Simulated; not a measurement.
# NaWO3, a composed functional +U: a self-consistent calculation at fixed positions

Program: an electronic-structure code (development build), plane waves with its own PAW datasets. The cell matches entry 4124869 of the Crystallography Open Database, at 1.028 times its volume per atom.

## Input

Lengths are in Å, energies in eV and positions fractional. Keys for the starting density, mixing and convergence are left out.

```yaml
crystal:
  lattice:
    - [3.895855, 0.0, 0.0]
    - [0.0, 3.895855, 0.0]
    - [0.0, 0.0, 3.895855]
  atoms:
    - { symbol: Na, position: [0.0, 0.0, 0.0] }
    - { symbol: W, position: [0.5, 0.5, 0.5] }
    - { symbol: O, position: [0.5, 0.5, 0.0] }
    - { symbol: O, position: [0.0, 0.5, 0.5] }
    - { symbol: O, position: [0.5, 0.0, 0.5] }
kpoints:
  mp_grid: { grid: [5, 5, 5], shift: [0.5, 0.5, 0.5] }
magnetization:
  spin_polarized: false
scf:
  occupations: { method: fermi_dirac, width: 0.0101 }
  lower_state_search: "off"
hamiltonian:
  pseudopotentials: { kind: paw }
  xc: { exchange: { pbe: 0.75, rpw86: 0.25 }, correlation: lyp }
  hubbard:
    projectors: all-electron-ortho-atomic
    sites: [{ species: W, l: d, u_eff: 1.33 }]
basis:
  ecutwfc: 420
```

## Result

- Free energy: -13591.0671 eV per cell, -2718.2134 eV per atom (its zero depends on the PAW datasets)
- Energy extrapolated to zero smearing: -13591.0664 eV per cell
- Valence electrons: 41
- k-points at the start of the run: 10
- Spin: not polarised

Electrons near each atom are the smooth valence density's integral over a sphere (radii in Å: Na 1.40, W 1.40, O 0.95). The spheres may overlap, only waves up to 11 Å⁻¹ are summed, and the values aren't ionic charges.

| Atom | Electrons |
|---|---|
| Na 1 | 8.23 |
| W 2 | 13.27 |
| O 3 | 5.81 |
| O 4 | 5.81 |
| O 5 | 5.81 |

Eigenvalues of the Hubbard occupation matrices (for one spin):

- W 2 5d: 0.35 0.35 0.43 0.43 0.43

Long-wave Fourier components of the smooth valence density, as its integral over the cell times exp(-iG·r), in electrons:

| h k l | d, Å | Re | Im |
|---|---|---|---|
| 0 0 1 | 3.896 | -6.88 | 0.00 |
| 0 1 0 | 3.896 | -6.88 | 0.00 |
| 1 0 0 | 3.896 | -6.88 | 0.00 |
| 0 1 1 | 2.755 | 8.61 | 0.00 |
| 0 1 -1 | 2.755 | 8.61 | 0.00 |
| 1 0 1 | 2.755 | 8.61 | 0.00 |
| 1 0 -1 | 2.755 | 8.61 | 0.00 |
| 1 1 0 | 2.755 | 8.61 | 0.00 |
| 1 -1 0 | 2.755 | 8.61 | 0.00 |
| 1 1 1 | 2.249 | 11.5 | 0.00 |
| 1 1 -1 | 2.249 | 11.5 | 0.00 |
| 1 -1 1 | 2.249 | 11.5 | 0.00 |
| 1 -1 -1 | 2.249 | 11.5 | 0.00 |
| 0 0 2 | 1.948 | 17.8 | 0.00 |

This state isn't known to be the ground state.
